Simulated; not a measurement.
# Pb2Sb2C4Cl2, a composed functional: a self-consistent calculation at fixed positions

Program: an electronic-structure code (development build), plane waves with its own PAW datasets. The cell is a known structure type with other elements put in, at an estimated volume. It was generated, and needn't be a real material.

## Input

Lengths are in Å, energies in eV and positions fractional. Keys for the starting density, mixing and convergence are left out.

```yaml
crystal:
  lattice:
    - [5.598078, 0.0, 0.0]
    - [2.799039, -6.117121, 0.0]
    - [0.0, 0.0, -5.443214]
  atoms:
    - { symbol: Pb, position: [0.3812, 0.2376, 0.75] }
    - { symbol: Pb, position: [0.6188, 0.7624, 0.25] }
    - { symbol: Sb, position: [0.0795, 0.841, 0.75] }
    - { symbol: Sb, position: [0.9205, 0.159, 0.25] }
    - { symbol: C, position: [0.2183, 0.0, 0.0] }
    - { symbol: C, position: [0.7817, 0.0, 0.5] }
    - { symbol: C, position: [0.7817, 0.0, 0.0] }
    - { symbol: C, position: [0.2183, 0.0, 0.5] }
    - { symbol: Cl, position: [0.7458, 0.5084, 0.75] }
    - { symbol: Cl, position: [0.2542, 0.4916, 0.25] }
kpoints:
  mp_grid: { grid: [2, 2, 2], shift: [0, 0, 0] }
magnetization:
  spin_polarized: false
scf:
  occupations: { method: fermi_dirac }
hamiltonian:
  pseudopotentials: { kind: paw }
  xc:
    exchange: pbe
    correlation: pbe
    exx: { coeff: 0.457, omega: 0.224 }
basis:
  ecutwfc: 420
```

## Result

The hybrid ran on the mesh above. Its free energy and density were then corrected to a 4×3×4 mesh, by adding the change that a PBE run showed between the two meshes.

- Free energy: -39960.3346 eV per cell, -3996.0335 eV per atom (its zero depends on the PAW datasets)
- Valence electrons: 88
- k-points at the start of the run: 6
- Spin: not polarised

Electrons near each atom are the smooth valence density's integral over a sphere (radii in Å: Pb 1.40, Sb 1.40, C 1.06, Cl 1.28). The spheres may overlap, only waves up to 11 Å⁻¹ are summed, and the values aren't ionic charges.

| Atom | Electrons |
|---|---|
| Pb 1 | 11.84 |
| Pb 2 | 11.84 |
| Sb 3 | 13.63 |
| Sb 4 | 13.63 |
| C 5 | 3.66 |
| C 6 | 3.66 |
| C 7 | 3.66 |
| C 8 | 3.66 |
| Cl 9 | 6.22 |
| Cl 10 | 6.22 |

Long-wave Fourier components of the smooth valence density, as its integral over the cell times exp(-iG·r), in electrons:

| h k l | d, Å | Re | Im |
|---|---|---|---|
| 0 1 0 | 6.117 | 17.7 | 0.00 |
| 1 0 0 | 5.090 | 7.53 | 0.00 |
| 1 1 0 | 5.090 | 7.53 | 0.00 |
| 0 1 1 | 4.066 | 0.30 | 0.00 |
| 0 1 -1 | 4.066 | -0.30 | 0.00 |
| 1 0 1 | 3.718 | 12.9 | 0.00 |
| 1 0 -1 | 3.718 | -12.9 | 0.00 |
| 1 1 1 | 3.718 | -12.9 | 0.00 |
| 1 1 -1 | 3.718 | 12.9 | 0.00 |
| 1 2 0 | 3.296 | 14.0 | 0.00 |
| 1 -1 0 | 3.296 | 14.0 | 0.00 |
| 0 2 0 | 3.059 | -5.89 | 0.00 |
| 1 2 1 | 2.820 | -34.1 | 0.00 |
| 1 2 -1 | 2.820 | 34.1 | 0.00 |

This state isn't known to be the ground state.
